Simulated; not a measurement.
# O3ZrCa, r2SCAN: a self-consistent calculation at fixed positions

Program: an electronic-structure code (development build), plane waves with its own PAW datasets. The cell is strained, with displaced atoms. It was generated, and needn't be a real material.

## Input

Lengths are in Å, energies in eV and positions fractional. Keys for the starting density, mixing and convergence are left out.

```yaml
crystal:
  lattice:
    - [4.063031, -0.017717, 0.020044]
    - [-0.017717, 4.114024, -0.009012]
    - [0.020044, -0.009012, 4.066879]
  atoms:
    - { symbol: O, position: [0.473837, 0.512475, 0.000563] }
    - { symbol: O, position: [0.025775, 0.501843, 0.528568] }
    - { symbol: O, position: [0.490799, 0.97723, 0.499748] }
    - { symbol: Zr, position: [0.541701, 0.519385, 0.482197] }
    - { symbol: Ca, position: [0.029683, 0.968202, 0.029213] }
kpoints:
  mp_grid: { grid: [5, 5, 5], shift: [0.0, 0.0, 0.5] }
magnetization:
  spin_polarized: false
scf:
  occupations: { method: fermi_dirac }
  lower_state_search: "off"
hamiltonian:
  pseudopotentials: { kind: paw }
  xc: r2scan
basis:
  ecutwfc: 500
```

## Result

- Free energy: -7731.2235 eV per cell, -1546.2447 eV per atom (its zero depends on the PAW datasets)
- Energy extrapolated to zero smearing: -7731.2235 eV per cell
- Valence electrons: 40
- k-points at the start of the run: 63
- Spin: not polarised

Electrons near each atom are the smooth valence density's integral over a sphere (radii in Å: O 0.95, Zr 1.40, Ca 1.40). The spheres may overlap, only waves up to 11 Å⁻¹ are summed, and the values aren't ionic charges.

| Atom | Electrons |
|---|---|
| O 1 | 5.79 |
| O 2 | 5.79 |
| O 3 | 5.80 |
| Zr 4 | 10.84 |
| Ca 5 | 8.25 |

Long-wave Fourier components of the smooth valence density, as the integral over the cell of the density times exp(-iG·r), in electrons:

| h k l | d, Å | Re | Im |
|---|---|---|---|
| 0 1 0 | 4.114 | -6.38 | 3.59 |
| 0 0 1 | 4.067 | -6.18 | -1.21 |
| 1 0 0 | 4.063 | -6.04 | -1.32 |
| 1 -1 0 | 2.903 | 6.05 | -0.72 |
| 0 1 -1 | 2.898 | 6.00 | 1.16 |
| 1 0 1 | 2.888 | 6.39 | -1.76 |
| 0 1 1 | 2.886 | 6.52 | -1.09 |
| 1 1 0 | 2.878 | 6.24 | -1.80 |
| 1 0 -1 | 2.860 | 6.13 | -2.67 |
| 1 -1 1 | 2.374 | 10.4 | -2.95 |
| 1 1 1 | 2.354 | 11.1 | 0.18 |
| 1 -1 -1 | 2.352 | 11.3 | 0.88 |
| 1 1 -1 | 2.345 | 11.7 | 4.02 |
| 0 2 0 | 2.057 | 16.1 | 0.99 |

This state isn't known to be the ground state.
